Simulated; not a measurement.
# MnGaF6, PBE: a self-consistent calculation at fixed positions

Program: an electronic-structure code (development build), plane waves with its own PAW datasets. The cell is a known structure type with other elements put in, then strained and with its atoms displaced. It was generated, and needn't be a real material.

## Input

Lengths are in Å, energies in eV and positions fractional. Keys for the starting density, mixing and convergence are left out.

```yaml
crystal:
  lattice:
    - [5.405813, -0.000919, -0.013743]
    - [-2.703703, 4.717232, -0.006424]
    - [-0.011719, -3.158196, 4.83908]
  atoms:
    - { symbol: Mn, position: [0.467336, 0.968807, 0.497414] }
    - { symbol: Ga, position: [0.036973, 0.020847, 0.039361] }
    - { symbol: F, position: [0.331734, 0.478402, 0.233587] }
    - { symbol: F, position: [0.746141, 0.099607, 0.218556] }
    - { symbol: F, position: [0.166727, 0.914526, 0.23315] }
    - { symbol: F, position: [0.615956, 0.530899, 0.749989] }
    - { symbol: F, position: [0.282824, 0.942201, 0.786602] }
    - { symbol: F, position: [0.86808, 0.072108, 0.749974] }
kpoints:
  mp_grid: { grid: [4, 5, 4], shift: [0.5, 0.0, 0.5] }
magnetization:
  spin_polarized: false
scf:
  occupations: { method: fermi_dirac }
  lower_state_search: "off"
hamiltonian:
  pseudopotentials: { kind: paw }
  xc: pbe
basis:
  ecutwfc: 420
```

## Result

- Free energy: -12530.5232 eV per cell, -1566.3154 eV per atom (its zero depends on the PAW datasets)
- Energy extrapolated to zero smearing: -12530.3354 eV per cell
- Valence electrons: 70
- k-points at the start of the run: 40
- Spin: not polarised

Electrons near each atom are the smooth valence density's integral over a sphere (radii in Å: Mn 1.40, Ga 1.40, F 0.96). The spheres may overlap, only waves up to 11 Å⁻¹ are summed, and the values aren't ionic charges.

| Atom | Electrons |
|---|---|
| Mn 1 | 13.94 |
| Ga 2 | 12.79 |
| F 3 | 6.70 |
| F 4 | 6.63 |
| F 5 | 6.75 |
| F 6 | 6.59 |
| F 7 | 6.66 |
| F 8 | 6.61 |

Long-wave Fourier components of the smooth valence density, as its integral over the cell times exp(-iG·r), in electrons:

| h k l | d, Å | Re | Im |
|---|---|---|---|
| 0 0 1 | 4.830 | 2.02 | -2.69 |
| 0 1 -1 | 4.493 | 2.65 | -1.94 |
| 1 -1 0 | 4.465 | 2.04 | 0.18 |
| 1 0 0 | 4.452 | -3.55 | -6.69 |
| 1 0 -1 | 3.950 | 28.2 | 2.62 |
| 0 1 0 | 3.943 | 30.4 | 0.29 |
| 1 -1 1 | 3.935 | 25.5 | 0.45 |
| 0 1 -2 | 2.881 | 12.2 | 4.64 |
| 1 -1 -1 | 2.869 | 12.4 | -2.41 |
| 1 0 1 | 2.857 | 10.7 | -4.31 |
| 1 -2 1 | 2.719 | 4.80 | -3.28 |
| 1 1 -1 | 2.718 | 5.13 | 3.10 |
| 2 -1 0 | 2.703 | 3.01 | 1.76 |
| 1 0 -2 | 2.473 | -2.04 | 2.25 |

This state isn't known to be the ground state.
